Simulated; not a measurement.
# Y4S4, PBE: a self-consistent calculation at fixed positions

Program: an electronic-structure code (development build), plane waves with its own PAW datasets. The cell is strained, with displaced atoms. It was generated, and needn't be a real material.

## Input

Lengths are in Å, energies in eV and positions fractional. Keys for the starting density, mixing and convergence are left out.

```yaml
crystal:
  lattice:
    - [-5.478317, -0.047949, -0.012217]
    - [0.012217, 0.020861, 5.416114]
    - [-2.685101, 5.367222, 2.72281]
  atoms:
    - { symbol: "Y", position: [0.23257, 0.243812, 0.493932] }
    - { symbol: "Y", position: [0.721947, 0.765345, 0.501873] }
    - { symbol: "Y", position: [0.001765, 0.474355, 0.97453] }
    - { symbol: "Y", position: [0.488153, 0.982267, 0.023134] }
    - { symbol: S, position: [0.975978, 0.984544, 0.000362] }
    - { symbol: S, position: [0.474486, 0.49622, 0.000992] }
    - { symbol: S, position: [0.263178, 0.7776, 0.48565] }
    - { symbol: S, position: [0.763246, 0.239042, 0.474575] }
kpoints:
  mp_grid: { grid: [4, 4, 4], shift: [0.0, 0.0, 0.0] }
magnetization:
  spin_polarized: false
scf:
  occupations: { method: methfessel_paxton, width: 0.0757 }
  lower_state_search: "off"
hamiltonian:
  pseudopotentials: { kind: paw }
  xc: pbe
basis:
  ecutwfc: 420
```

## Result

- Free energy: -19018.1798 eV per cell, -2377.2725 eV per atom (its zero depends on the PAW datasets)
- Energy extrapolated to zero smearing: -19018.1795 eV per cell
- Valence electrons: 68
- k-points at the start of the run: 36
- Spin: not polarised

Electrons near each atom are the smooth valence density's integral over a sphere (radii in Å: Y 1.40, S 1.32). The spheres may overlap, only waves up to 11 Å⁻¹ are summed, and the values aren't ionic charges.

| Atom | Electrons |
|---|---|
| Y 1 | 9.07 |
| Y 2 | 9.11 |
| Y 3 | 9.07 |
| Y 4 | 9.09 |
| S 5 | 5.58 |
| S 6 | 5.58 |
| S 7 | 5.67 |
| S 8 | 5.57 |

Long-wave Fourier components of the smooth valence density, as its integral over the cell times exp(-iG·r), in electrons:

| h k l | d, Å | Re | Im |
|---|---|---|---|
| 0 0 1 | 5.380 | -0.12 | -1.33 |
| 1 0 0 | 4.917 | -0.50 | -0.81 |
| 0 1 1 | 4.853 | -2.49 | -2.55 |
| 1 0 1 | 4.847 | 0.38 | 1.77 |
| 0 1 0 | 4.823 | 2.20 | -0.15 |
| 1 -1 0 | 3.860 | -0.15 | 4.73 |
| 1 1 1 | 3.843 | 0.11 | 1.04 |
| 1 -1 -1 | 3.163 | -10.3 | -0.87 |
| 1 1 0 | 3.137 | -10.7 | -2.68 |
| 1 1 2 | 3.117 | -10.1 | -1.63 |
| 1 -1 1 | 3.110 | -10.4 | 0.11 |
| 1 0 -1 | 3.025 | 0.50 | -2.03 |
| 0 1 2 | 3.001 | 2.81 | -3.01 |
| 0 1 -1 | 2.980 | -1.12 | 1.63 |

This state isn't known to be the ground state.
